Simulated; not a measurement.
# Ru2As4, PBE: a self-consistent calculation at fixed positions

Program: an electronic-structure code (development build), plane waves with its own PAW datasets. The cell is strained, with displaced atoms. It was generated, and needn't be a real material.

## Input

Lengths are in Å, energies in eV and positions fractional. Keys for the starting density, mixing and convergence are left out.

```yaml
crystal:
  lattice:
    - [5.440425, -0.083303, 0.104494]
    - [-0.094898, 6.399861, 0.039627]
    - [0.057147, 0.019024, 2.997586]
  atoms:
    - { symbol: Ru, position: [0.985865, 0.994677, 0.085159] }
    - { symbol: Ru, position: [0.475042, 0.522322, 0.517002] }
    - { symbol: As, position: [0.173086, 0.395762, 0.001979] }
    - { symbol: As, position: [0.84935, 0.640989, 0.039273] }
    - { symbol: As, position: [0.620508, 0.126128, 0.47754] }
    - { symbol: As, position: [0.303987, 0.838774, 0.46448] }
kpoints:
  mp_grid: { grid: [4, 3, 6], shift: [0.5, 0.5, 0.5] }
magnetization:
  spin_polarized: false
scf:
  occupations: { method: fermi_dirac }
  lower_state_search: "off"
hamiltonian:
  pseudopotentials: { kind: paw }
  xc: pbe
basis:
  ecutwfc: 420
```

## Result

- Free energy: -31182.7022 eV per cell, -5197.1170 eV per atom (its zero depends on the PAW datasets)
- Energy extrapolated to zero smearing: -31182.6902 eV per cell
- Valence electrons: 92
- k-points at the start of the run: 36
- Spin: not polarised

Electrons near each atom are the smooth valence density's integral over a sphere (radii in Å: Ru 1.40, As 1.40). The spheres may overlap, only waves up to 11 Å⁻¹ are summed, and the values aren't ionic charges.

| Atom | Electrons |
|---|---|
| Ru 1 | 15.29 |
| Ru 2 | 15.56 |
| As 3 | 14.42 |
| As 4 | 14.27 |
| As 5 | 14.06 |
| As 6 | 14.45 |

Long-wave Fourier components of the smooth valence density, as its integral over the cell times exp(-iG·r), in electrons:

| h k l | d, Å | Re | Im |
|---|---|---|---|
| 0 1 0 | 6.397 | -2.46 | 6.52 |
| 1 0 0 | 5.436 | -0.02 | -5.21 |
| 1 -1 0 | 4.206 | 5.46 | 1.52 |
| 1 1 0 | 4.081 | 8.59 | 8.48 |
| 0 2 0 | 3.199 | 15.8 | -3.27 |
| 0 0 1 | 2.996 | -1.28 | -10.1 |
| 1 -2 0 | 2.794 | -27.9 | -6.51 |
| 0 1 1 | 2.727 | -5.78 | -6.70 |
| 1 2 0 | 2.721 | 31.1 | 5.44 |
| 2 0 0 | 2.718 | 1.81 | 2.02 |
| 0 1 -1 | 2.699 | -10.9 | 5.09 |
| 1 0 1 | 2.667 | 36.3 | -1.75 |
| 1 0 -1 | 2.582 | 32.8 | 8.12 |
| 2 -1 0 | 2.529 | 25.1 | 0.03 |

This state isn't known to be the ground state.
